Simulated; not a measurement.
# CaYSrBi2, r2SCAN: a self-consistent calculation at fixed positions

Program: an electronic-structure code (development build), plane waves with its own PAW datasets. The cell is a crystal's, with a point defect. It was generated, and needn't be a real material.

## Input

Lengths are in Å, energies in eV and positions fractional. Keys for the starting density, mixing and convergence are left out.

```yaml
crystal:
  lattice:
    - [5.17186, -0.014785, -0.062531]
    - [-2.598734, 4.511421, -0.043872]
    - [-0.101286, -0.140533, 8.429455]
  atoms:
    - { symbol: Ca, position: [0.999781, 0.10979, 0.993221] }
    - { symbol: "Y", position: [0.340597, 0.679385, 0.608254] }
    - { symbol: Sr, position: [0.599829, 0.325128, 0.38156] }
    - { symbol: Bi, position: [0.294103, 0.657089, 0.241894] }
    - { symbol: Bi, position: [0.729767, 0.326992, 0.767328] }
kpoints:
  mp_grid: { grid: [4, 4, 2], shift: [0.0, 0.0, 0.5] }
magnetization:
  spin_polarized: false
scf:
  occupations: { method: fermi_dirac }
  lower_state_search: "off"
hamiltonian:
  pseudopotentials: { kind: paw }
  xc: r2scan
basis:
  ecutwfc: 500
```

## Result

- Free energy: -34061.6417 eV per cell, -6812.3283 eV per atom (its zero depends on the PAW datasets)
- Energy extrapolated to zero smearing: -34061.5916 eV per cell
- Valence electrons: 61
- k-points at the start of the run: 16
- Spin: not polarised

Electrons near each atom are the smooth valence density's integral over a sphere (radii in Å: Ca 1.40, Y 1.40, Sr 1.40, Bi 1.40). The spheres may overlap, only waves up to 11 Å⁻¹ are summed, and the values aren't ionic charges.

| Atom | Electrons |
|---|---|
| Ca 1 | 8.32 |
| Y 2 | 8.78 |
| Sr 3 | 8.09 |
| Bi 4 | 13.07 |
| Bi 5 | 13.05 |

Long-wave Fourier components of the smooth valence density, as its integral over the cell times exp(-iG·r), in electrons:

| h k l | d, Å | Re | Im |
|---|---|---|---|
| 0 0 1 | 8.424 | -2.88 | 0.44 |
| 0 1 0 | 4.502 | -12.0 | -4.38 |
| 1 -1 0 | 4.496 | -15.8 | 6.44 |
| 1 0 0 | 4.472 | -6.51 | -2.00 |
| 0 0 2 | 4.212 | -12.1 | 1.24 |
| 0 1 -1 | 4.027 | -1.80 | -6.90 |
| 1 0 -1 | 4.013 | 27.1 | -0.43 |
| 1 -1 -1 | 3.974 | 1.49 | 7.10 |
| 1 -1 1 | 3.959 | 13.1 | 0.90 |
| 0 1 1 | 3.917 | 18.7 | -4.39 |
| 1 0 1 | 3.890 | -1.24 | 5.20 |
| 0 1 -2 | 3.128 | 0.38 | -2.77 |
| 1 0 -2 | 3.125 | 17.9 | -0.20 |
| 1 -1 -2 | 3.081 | 5.10 | 1.13 |

This state isn't known to be the ground state.
